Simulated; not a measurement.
# Ag3Te3As3, PBEsol: a self-consistent calculation at fixed positions

Program: an electronic-structure code (development build), plane waves with its own PAW datasets. The cell is a known structure type with other elements put in, at an estimated volume, with no exact symmetry. It was generated, and needn't be a real material.

## Input

Lengths are in Å, energies in eV and positions fractional. Keys for the starting density, mixing and convergence are left out.

```yaml
crystal:
  lattice:
    - [7.51328116, -0.00850756, -0.00043999]
    - [-3.76400824, 6.51597054, -0.00540664]
    - [-0.0002604, -0.0038512, 4.44847188]
  atoms:
    - { symbol: Ag, position: [0.248243, 0.008147, 0.990765] }
    - { symbol: Ag, position: [0.759791, 0.727099, 0.093865] }
    - { symbol: Ag, position: [0.029841, 0.233604, 0.994243] }
    - { symbol: Te, position: [0.600468, 0.982105, 0.45031] }
    - { symbol: Te, position: [0.460009, 0.455931, 0.469334] }
    - { symbol: Te, position: [0.963574, 0.562693, 0.436624] }
    - { symbol: As, position: [0.407755, 0.761788, 0.997396] }
    - { symbol: As, position: [0.666699, 0.28947, 0.979992] }
    - { symbol: As, position: [0.993948, 0.986321, 0.486036] }
kpoints:
  mp_grid: { grid: [3, 3, 4], shift: [0.5, 0.0, 0.0] }
magnetization:
  spin_polarized: false
scf:
  occupations: { method: fermi_dirac }
  lower_state_search: "off"
hamiltonian:
  pseudopotentials: { kind: paw }
  xc: pbesol
basis:
  ecutwfc: 420
```

## Result

- Free energy: -57706.6289 eV per cell, -6411.8477 eV per atom (its zero depends on the PAW datasets)
- Energy extrapolated to zero smearing: -57706.5371 eV per cell
- Valence electrons: 150
- k-points at the start of the run: 19
- Spin: not polarised

Electrons near each atom are the smooth valence density's integral over a sphere (radii in Å: Ag 1.40, Te 1.40, As 1.40). The spheres may overlap, only waves up to 11 Å⁻¹ are summed, and the values aren't ionic charges.

| Atom | Electrons |
|---|---|
| Ag 1 | 17.98 |
| Ag 2 | 18.09 |
| Ag 3 | 17.90 |
| Te 4 | 14.04 |
| Te 5 | 13.96 |
| Te 6 | 13.93 |
| As 7 | 13.91 |
| As 8 | 13.73 |
| As 9 | 13.86 |

Long-wave Fourier components of the smooth valence density, as its integral over the cell times exp(-iG·r), in electrons:

| h k l | d, Å | Re | Im |
|---|---|---|---|
| 1 -1 0 | 6.514 | 10.8 | -2.60 |
| 0 1 0 | 6.512 | 15.1 | 3.64 |
| 1 0 0 | 6.502 | 2.42 | 9.45 |
| 0 0 1 | 4.449 | 21.4 | -17.3 |
| 1 -2 0 | 3.763 | 0.75 | -1.22 |
| 2 -1 0 | 3.757 | 13.0 | -2.87 |
| 1 1 0 | 3.755 | 0.61 | -22.5 |
| 0 1 -1 | 3.676 | -0.81 | -9.12 |
| 1 -1 1 | 3.675 | -5.08 | -8.02 |
| 1 0 -1 | 3.673 | -12.4 | -6.56 |
| 1 -1 -1 | 3.672 | -3.57 | 3.75 |
| 0 1 1 | 3.670 | 21.4 | -2.51 |
| 1 0 1 | 3.670 | 7.90 | -8.98 |
| 2 -2 0 | 3.257 | 9.87 | -1.25 |

This state isn't known to be the ground state.
